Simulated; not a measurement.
# Gd8, PBE +U: a self-consistent calculation at fixed positions

Program: an electronic-structure code (development build), plane waves with its own PAW datasets. The cell is strained, with displaced atoms. It was generated, and needn't be a real material.

## Input

Lengths are in Å, energies in eV and positions fractional. Keys for the starting density, mixing and convergence are left out.

```yaml
crystal:
  lattice:
    - [5.466039, 3.226423, -0.023331]
    - [-3.567332, 6.320007, 0.076877]
    - [3.575734, 0.07544, 5.764693]
  atoms:
    - { symbol: Gd, position: [0.085135, 0.303723, 0.241053], spin: 7.0 }
    - { symbol: Gd, position: [0.057561, 0.809573, 0.253393], spin: 7.0 }
    - { symbol: Gd, position: [0.568767, 0.05928, 0.250343], spin: 7.0 }
    - { symbol: Gd, position: [0.599205, 0.574477, 0.302877], spin: 7.0 }
    - { symbol: Gd, position: [0.460899, 0.414024, 0.714262], spin: 7.0 }
    - { symbol: Gd, position: [0.514379, 0.87111, 0.760133], spin: 7.0 }
    - { symbol: Gd, position: [0.980934, 0.208983, 0.760283], spin: 7.0 }
    - { symbol: Gd, position: [0.927608, 0.671852, 0.7857], spin: 7.0 }
kpoints:
  mp_grid: { grid: [3, 3, 3], shift: [0.0, 0.5, 0.0] }
magnetization:
  spin_polarized: true
scf:
  occupations: { method: fermi_dirac, width: 0.0535 }
hamiltonian:
  pseudopotentials: { kind: paw }
  xc: pbe
  hubbard:
    projectors: all-electron-ortho-atomic
    sites: [{ species: Gd, l: f, u_eff: 2.83 }]
basis:
  ecutwfc: 420
```

## Result

- Free energy: -74655.6783 eV per cell, -9331.9598 eV per atom (its zero depends on the PAW datasets)
- Energy extrapolated to zero smearing: -74655.6282 eV per cell
- Valence electrons: 144
- k-points at the start of the run: 14
- Spin: collinear
- Total spin moment of the cell: about 62.0 μB

Electrons near each atom are the smooth valence density's integral over a sphere (radii in Å: Gd 1.40). The spheres may overlap, only waves up to 11 Å⁻¹ are summed, and the values aren't ionic charges. The spin moments are the program's own, from other spheres that don't overlap.

| Atom | Electrons | Spin moment, μB |
|---|---|---|
| Gd 1 | 15.68 | 7.42 |
| Gd 2 | 15.70 | 7.40 |
| Gd 3 | 15.71 | 7.37 |
| Gd 4 | 15.80 | 7.30 |
| Gd 5 | 15.78 | 7.31 |
| Gd 6 | 15.79 | 7.31 |
| Gd 7 | 15.69 | 7.39 |
| Gd 8 | 15.75 | 7.30 |

Long-wave Fourier components of the smooth valence density, as its integral over the cell times exp(-iG·r), in electrons:

| h k l | d, Å | Re | Im |
|---|---|---|---|
| 0 1 0 | 6.966 | -4.99 | 3.20 |
| 0 0 1 | 5.795 | -2.53 | 0.08 |
| 1 0 0 | 5.584 | -0.04 | 8.20 |
| 1 0 1 | 5.548 | 6.30 | -3.57 |
| 0 1 -1 | 5.233 | 6.97 | 8.06 |
| 1 1 0 | 4.714 | -11.4 | -5.11 |
| 1 -1 1 | 4.618 | -16.3 | 4.87 |
| 1 1 1 | 4.107 | -3.43 | -0.36 |
| 1 -1 0 | 4.070 | 8.24 | 4.76 |
| 0 1 1 | 3.944 | 4.34 | -5.04 |
| 0 2 0 | 3.483 | -13.8 | 4.42 |
| 0 2 -1 | 3.441 | 2.07 | 8.26 |
| 1 1 -1 | 3.329 | -9.77 | 2.72 |
| 1 0 -1 | 3.311 | 11.2 | 1.62 |

A later search on this cell and these settings reached a lower state, so the state above isn't the ground state.
